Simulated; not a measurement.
# V2Zr2Si2, a composed functional: a self-consistent calculation at fixed positions

Program: an electronic-structure code (development build), plane waves with its own PAW datasets. The cell matches entry 9008332 of the Crystallography Open Database, at 1.035 times its volume per atom.

## Input

Lengths are in Å, energies in eV and positions fractional. Keys for the starting density, mixing and convergence are left out.

```yaml
crystal:
  lattice:
    - [3.73790366, 0.0, 0.0]
    - [0.0, 3.73790366, 0.0]
    - [0.0, 0.0, 7.29574051]
  atoms:
    - { symbol: V, position: [0.0, 0.0, 0.0] }
    - { symbol: V, position: [0.5, 0.5, 0.0] }
    - { symbol: Zr, position: [0.5, 0.0, 0.64] }
    - { symbol: Zr, position: [0.0, 0.5, 0.36] }
    - { symbol: Si, position: [0.5, 0.0, 0.255] }
    - { symbol: Si, position: [0.0, 0.5, 0.745] }
kpoints:
  mp_grid: { grid: [5, 5, 3], shift: [0.5, 0.5, 0.0] }
magnetization:
  spin_polarized: false
scf:
  occupations: { method: methfessel_paxton, width: 0.0972 }
  lower_state_search: "off"
hamiltonian:
  pseudopotentials: { kind: paw }
  xc: { exchange: r2scan, correlation: pbesol }
basis:
  ecutwfc: 500
```

## Result

- Free energy: -15532.3838 eV per cell, -2588.7306 eV per atom (its zero depends on the PAW datasets)
- Energy extrapolated to zero smearing: -15532.3810 eV per cell
- Valence electrons: 58
- k-points at the start of the run: 12
- Spin: not polarised

Electrons near each atom are the smooth valence density's integral over a sphere (radii in Å: V 1.40, Zr 1.40, Si 1.40). The spheres may overlap, only waves up to 11 Å⁻¹ are summed, and the values aren't ionic charges.

| Atom | Electrons |
|---|---|
| V 1 | 12.25 |
| V 2 | 12.25 |
| Zr 3 | 10.01 |
| Zr 4 | 10.01 |
| Si 5 | 3.72 |
| Si 6 | 3.72 |

Long-wave Fourier components of the smooth valence density, as its integral over the cell times exp(-iG·r), in electrons:

| h k l | d, Å | Re | Im |
|---|---|---|---|
| 0 0 1 | 7.296 | 10.3 | 0.00 |
| 0 0 2 | 3.648 | 12.8 | 0.00 |
| 0 1 1 | 3.327 | 0.00 | 7.28 |
| 0 1 -1 | 3.327 | 0.00 | -7.28 |
| 1 0 1 | 3.327 | 0.00 | -7.28 |
| 1 0 -1 | 3.327 | 0.00 | 7.28 |
| 1 1 0 | 2.643 | 3.56 | 0.00 |
| 1 -1 0 | 2.643 | 3.56 | 0.00 |
| 0 1 2 | 2.611 | 0.00 | -9.46 |
| 0 1 -2 | 2.611 | 0.00 | 9.46 |
| 1 0 2 | 2.611 | 0.00 | 9.46 |
| 1 0 -2 | 2.611 | 0.00 | -9.46 |
| 1 1 1 | 2.485 | 20.0 | 0.00 |
| 1 1 -1 | 2.485 | 20.0 | 0.00 |

This state isn't known to be the ground state.
